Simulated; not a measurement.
# KNi2P2, PBE: a self-consistent calculation at fixed positions

Program: an electronic-structure code (development build), plane waves with its own PAW datasets. The cell is a known structure type with other elements put in, then strained and with its atoms displaced. It was generated, and needn't be a real material.

## Input

Lengths are in Å, energies in eV and positions fractional. Keys for the starting density, mixing and convergence are left out.

```yaml
crystal:
  lattice:
    - [0.01921, 3.905171, -0.030363]
    - [3.950963, 0.01921, 0.056234]
    - [1.891078, 2.012949, -6.623919]
  atoms:
    - { symbol: K, position: [0.010539, 0.983633, 0.985117] }
    - { symbol: Ni, position: [0.746305, 0.295164, 0.500018] }
    - { symbol: Ni, position: [0.22503, 0.747351, 0.493335] }
    - { symbol: P, position: [0.378668, 0.409962, 0.274011] }
    - { symbol: P, position: [0.617652, 0.64649, 0.716058] }
kpoints:
  mp_grid: { grid: [5, 5, 3], shift: [0.5, 0.5, 0.5] }
magnetization:
  spin_polarized: false
scf:
  occupations: { method: fermi_dirac }
  lower_state_search: "off"
hamiltonian:
  pseudopotentials: { kind: paw }
  xc: pbe
basis:
  ecutwfc: 420
```

## Result

- Free energy: -14729.7470 eV per cell, -2945.9494 eV per atom (its zero depends on the PAW datasets)
- Energy extrapolated to zero smearing: -14729.6625 eV per cell
- Valence electrons: 55
- k-points at the start of the run: 38
- Spin: not polarised

Electrons near each atom are the smooth valence density's integral over a sphere (radii in Å: K 1.40, Ni 1.38, P 1.39). The spheres may overlap, only waves up to 11 Å⁻¹ are summed, and the values aren't ionic charges.

| Atom | Electrons |
|---|---|
| K 1 | 7.86 |
| Ni 2 | 17.56 |
| Ni 3 | 17.57 |
| P 4 | 4.39 |
| P 5 | 4.41 |

Long-wave Fourier components of the smooth valence density, as its integral over the cell times exp(-iG·r), in electrons:

| h k l | d, Å | Re | Im |
|---|---|---|---|
| 0 0 1 | 6.634 | -27.5 | -0.03 |
| 0 1 0 | 3.815 | -2.30 | 1.93 |
| 1 0 1 | 3.762 | 0.59 | -0.25 |
| 0 1 1 | 3.756 | 8.21 | 1.00 |
| 1 0 0 | 3.730 | 4.15 | -0.26 |
| 0 0 2 | 3.317 | 29.6 | 1.95 |
| 0 1 -1 | 2.989 | 11.2 | -1.05 |
| 1 0 2 | 2.950 | 10.9 | 1.20 |
| 0 1 2 | 2.905 | 2.46 | 1.52 |
| 1 0 -1 | 2.905 | 6.13 | -0.91 |
| 1 1 1 | 2.791 | -17.9 | 0.79 |
| 1 -1 0 | 2.763 | -17.9 | -5.99 |
| 1 1 0 | 2.581 | 29.0 | -0.93 |
| 1 -1 1 | 2.579 | 28.2 | 5.65 |

This state isn't known to be the ground state.
